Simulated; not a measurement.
# Ca4Cd2As4, a composed functional: a self-consistent calculation at fixed positions

Program: an electronic-structure code (development build), plane waves with its own PAW datasets. The cell is a slab in vacuum. It was generated, and needn't be a real material.

## Input

Lengths are in Å, energies in eV and positions fractional. Keys for the starting density, mixing and convergence are left out.

```yaml
crystal:
  lattice:
    - [8.573539, 0.0, 0.0]
    - [-1.045453, -4.155, 0.0]
    - [0.0, 0.0, 22.68378338]
  atoms:
    - { symbol: Ca, position: [0.360681, 0.729476, 0.5267336] }
    - { symbol: Ca, position: [0.594677, 0.308188, 0.37471703] }
    - { symbol: Ca, position: [0.072877, 0.54574, 0.62528297] }
    - { symbol: Ca, position: [0.918597, 0.496086, 0.47488323] }
    - { symbol: Cd, position: [0.793197, 0.937308, 0.57953688] }
    - { symbol: Cd, position: [0.175234, 0.081103, 0.43186228] }
    - { symbol: As, position: [0.864976, 0.941787, 0.39496678] }
    - { symbol: As, position: [0.116034, 0.082758, 0.55296926] }
    - { symbol: As, position: [0.365553, 0.665669, 0.39027367] }
    - { symbol: As, position: [0.651864, 0.360429, 0.56186944] }
kpoints:
  mp_grid: { grid: [2, 4, 1], shift: [0.0, 0.5, 0.0] }
magnetization:
  spin_polarized: false
scf:
  occupations: { method: fermi_dirac }
  lower_state_search: "off"
hamiltonian:
  pseudopotentials: { kind: paw }
  xc:
    exchange: { pbe: { weight: 1.0, kappa: 0.676, mu: 0.2171 } }
    correlation: pbe
efield:
  axis: 3
  dipole_correction: true
  amplitude: -0.099
basis:
  ecutwfc: 420
```

## Result

- Free energy: -43174.0054 eV per cell, -4317.4005 eV per atom (its zero depends on the PAW datasets)
- Energy extrapolated to zero smearing: -43173.9214 eV per cell
- Valence electrons: 140
- k-points at the start of the run: 4
- Spin: not polarised

Electrons near each atom are the smooth valence density's integral over a sphere (radii in Å: Ca 1.40, Cd 1.40, As 1.40). The spheres may overlap, only waves up to 11 Å⁻¹ are summed, and the values aren't ionic charges.

| Atom | Electrons |
|---|---|
| Ca 1 | 8.40 |
| Ca 2 | 8.39 |
| Ca 3 | 8.51 |
| Ca 4 | 8.55 |
| Cd 5 | 18.92 |
| Cd 6 | 18.76 |
| As 7 | 14.00 |
| As 8 | 14.22 |
| As 9 | 13.97 |
| As 10 | 14.12 |

Long-wave Fourier components of the smooth valence density, as the integral over the cell of the density times exp(-iG·r), in electrons:

| h k l | d, Å | Re | Im |
|---|---|---|---|
| 0 0 1 | 22.684 | -120 | -6.76 |
| 0 0 2 | 11.342 | 69.3 | 7.42 |
| 1 0 0 | 8.314 | 18.7 | 2.20 |
| 1 0 1 | 7.806 | -26.2 | 6.78 |
| 1 0 -1 | 7.806 | -7.99 | -8.92 |
| 0 0 3 | 7.561 | -10.5 | 0.37 |
| 1 0 2 | 6.706 | 30.3 | -11.1 |
| 1 0 -2 | 6.706 | -4.61 | 7.31 |
| 0 0 4 | 5.671 | -33.9 | -13.6 |
| 1 0 3 | 5.594 | -30.3 | 7.82 |
| 1 0 -3 | 5.594 | 16.4 | 3.25 |
| 1 0 4 | 4.685 | 25.2 | 0.55 |
| 1 0 -4 | 4.685 | -23.8 | -17.4 |
| 0 0 5 | 4.537 | 52.5 | 25.8 |

This state isn't known to be the ground state.
